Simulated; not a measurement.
# Ba3In2Br2O5, r2SCAN: a self-consistent calculation at fixed positions

Program: an electronic-structure code (development build), plane waves with its own PAW datasets. The cell is a known structure type with other elements put in, at an estimated volume, with no exact symmetry. It was generated, and needn't be a real material.

## Input

Lengths are in Å, energies in eV and positions fractional. Keys for the starting density, mixing and convergence are left out.

```yaml
crystal:
  lattice:
    - [0.08363892, 4.18899514, 0.01492273]
    - [4.21198036, 0.08363892, 0.04892806]
    - [1.99914192, 2.09097493, -12.65875906]
  atoms:
    - { symbol: Ba, position: [0.520778, 0.487124, 0.001354] }
    - { symbol: Ba, position: [0.345955, 0.331756, 0.314355] }
    - { symbol: Ba, position: [0.670097, 0.674469, 0.690313] }
    - { symbol: In, position: [0.082962, 0.092468, 0.841884] }
    - { symbol: In, position: [0.91998, 0.93333, 0.154706] }
    - { symbol: Br, position: [0.19846, 0.189692, 0.590364] }
    - { symbol: Br, position: [0.793366, 0.787102, 0.410091] }
    - { symbol: O, position: [0.591658, 0.08867, 0.825814] }
    - { symbol: O, position: [0.10425, 0.583161, 0.822163] }
    - { symbol: O, position: [0.442972, 0.915478, 0.179361] }
    - { symbol: O, position: [0.911579, 0.417145, 0.180189] }
    - { symbol: O, position: [0.002524, 0.99023, 0.000659] }
kpoints:
  mp_grid: { grid: [4, 4, 2], shift: [0.0, 0.0, 0.5] }
magnetization:
  spin_polarized: false
scf:
  occupations: { method: fermi_dirac, width: 0.1102 }
  lower_state_search: "off"
hamiltonian:
  pseudopotentials: { kind: paw }
  xc: r2scan
basis:
  ecutwfc: 500
```

## Result

- Free energy: -37560.8158 eV per cell, -3130.0680 eV per atom (its zero depends on the PAW datasets)
- Energy extrapolated to zero smearing: -37560.8158 eV per cell
- Valence electrons: 100
- k-points at the start of the run: 16
- Spin: not polarised

Electrons near each atom are the smooth valence density's integral over a sphere (radii in Å: Ba 1.40, In 1.40, Br 1.40, O 0.95). The spheres may overlap, only waves up to 11 Å⁻¹ are summed, and the values aren't ionic charges.

| Atom | Electrons |
|---|---|
| Ba 1 | 7.33 |
| Ba 2 | 7.42 |
| Ba 3 | 7.43 |
| In 4 | 11.83 |
| In 5 | 11.94 |
| Br 6 | 6.20 |
| Br 7 | 6.20 |
| O 8 | 5.72 |
| O 9 | 5.72 |
| O 10 | 5.73 |
| O 11 | 5.71 |
| O 12 | 5.79 |

Long-wave Fourier components of the smooth valence density, as its integral over the cell times exp(-iG·r), in electrons:

| h k l | d, Å | Re | Im |
|---|---|---|---|
| 0 0 1 | 12.688 | 21.2 | 0.02 |
| 0 0 2 | 6.344 | -15.3 | 0.28 |
| 0 0 3 | 4.229 | -17.3 | -0.52 |
| 0 1 0 | 4.168 | 13.7 | -1.24 |
| 0 1 1 | 4.136 | 12.0 | -1.04 |
| 1 0 0 | 4.135 | 12.4 | 1.43 |
| 1 0 1 | 4.126 | 13.4 | 1.67 |
| 0 1 -1 | 3.803 | 5.32 | -0.76 |
| 1 0 -1 | 3.762 | 3.57 | 0.04 |
| 1 0 2 | 3.743 | 6.96 | -0.50 |
| 0 1 2 | 3.734 | 6.04 | -0.98 |
| 0 1 -2 | 3.277 | -7.09 | 1.70 |
| 1 0 -2 | 3.240 | -7.36 | 0.70 |
| 1 0 3 | 3.219 | -5.55 | -0.38 |

This state isn't known to be the ground state.
